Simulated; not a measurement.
# TeSe3I4As4, PBE: a self-consistent calculation at fixed positions

Program: an electronic-structure code (development build), plane waves with its own PAW datasets. The cell is a crystal's, with a point defect. It was generated, and needn't be a real material.

## Input

Lengths are in Å, energies in eV and positions fractional. Keys for the starting density, mixing and convergence are left out.

```yaml
crystal:
  lattice:
    - [8.805949, -0.315157, -0.177243]
    - [-0.14936, 4.393641, -0.01042]
    - [-0.852839, -0.000736, 9.853697]
  atoms:
    - { symbol: Te, position: [0.102641, 0.006931, 0.179215] }
    - { symbol: Se, position: [0.398, 0.558259, 0.330877] }
    - { symbol: Se, position: [0.898428, 0.968004, 0.809339] }
    - { symbol: Se, position: [0.58904, 0.485631, 0.665573] }
    - { symbol: I, position: [0.25946, 0.494529, 0.939278] }
    - { symbol: I, position: [0.233147, 0.98173, 0.580561] }
    - { symbol: I, position: [0.725586, 0.501467, 0.067144] }
    - { symbol: I, position: [0.760531, 0.061768, 0.427179] }
    - { symbol: As, position: [0.377512, 0.171403, 0.137095] }
    - { symbol: As, position: [0.146748, 0.654317, 0.347551] }
    - { symbol: As, position: [0.627283, 0.862617, 0.860269] }
    - { symbol: As, position: [0.868401, 0.419161, 0.620874] }
kpoints:
  mp_grid: { grid: [2, 4, 2], shift: [0.0, 0.0, 0.0] }
magnetization:
  spin_polarized: true
scf:
  occupations: { method: gaussian, width: 0.0165 }
hamiltonian:
  pseudopotentials: { kind: paw }
  xc: pbe
total_charge: 1
basis:
  ecutwfc: 420
```

## Result

- Free energy: -72869.7468 eV per cell, -6072.4789 eV per atom (its zero depends on the PAW datasets)
- Energy extrapolated to zero smearing: -72869.7459 eV per cell
- Valence electrons: 191
- k-points at the start of the run: 12
- Spin: collinear, with every site's spin moment under 0.01 μB

Electrons near each atom are the smooth valence density's integral over a sphere (radii in Å: Te 1.40, Se 1.40, I 1.40, As 1.40). The spheres may overlap, only waves up to 11 Å⁻¹ are summed, and the values aren't ionic charges.

| Atom | Electrons |
|---|---|
| Te 1 | 14.23 |
| Se 2 | 14.94 |
| Se 3 | 14.79 |
| Se 4 | 14.80 |
| I 5 | 15.02 |
| I 6 | 14.99 |
| I 7 | 15.00 |
| I 8 | 15.05 |
| As 9 | 13.85 |
| As 10 | 14.20 |
| As 11 | 13.72 |
| As 12 | 13.69 |

Long-wave Fourier components of the smooth valence density, as its integral over the cell times exp(-iG·r), in electrons:

| h k l | d, Å | Re | Im |
|---|---|---|---|
| 0 0 1 | 9.834 | -2.24 | -1.06 |
| 1 0 0 | 8.742 | -3.50 | -1.56 |
| 1 0 -1 | 6.909 | 27.0 | -2.78 |
| 1 0 1 | 6.214 | -42.0 | -0.69 |
| 0 0 2 | 4.917 | -4.92 | -3.29 |
| 1 0 -2 | 4.495 | -2.87 | 3.27 |
| 0 1 0 | 4.385 | -5.17 | 4.43 |
| 2 0 0 | 4.371 | -38.3 | -1.33 |
| 2 0 -1 | 4.162 | 0.57 | -6.91 |
| 1 0 2 | 4.103 | -2.26 | 3.07 |
| 1 -1 0 | 4.035 | 18.5 | -2.45 |
| 0 1 -1 | 4.016 | 0.39 | -2.74 |
| 0 1 1 | 3.995 | -6.00 | 1.32 |
| 2 0 1 | 3.845 | -0.18 | -0.08 |

This state isn't known to be the ground state.
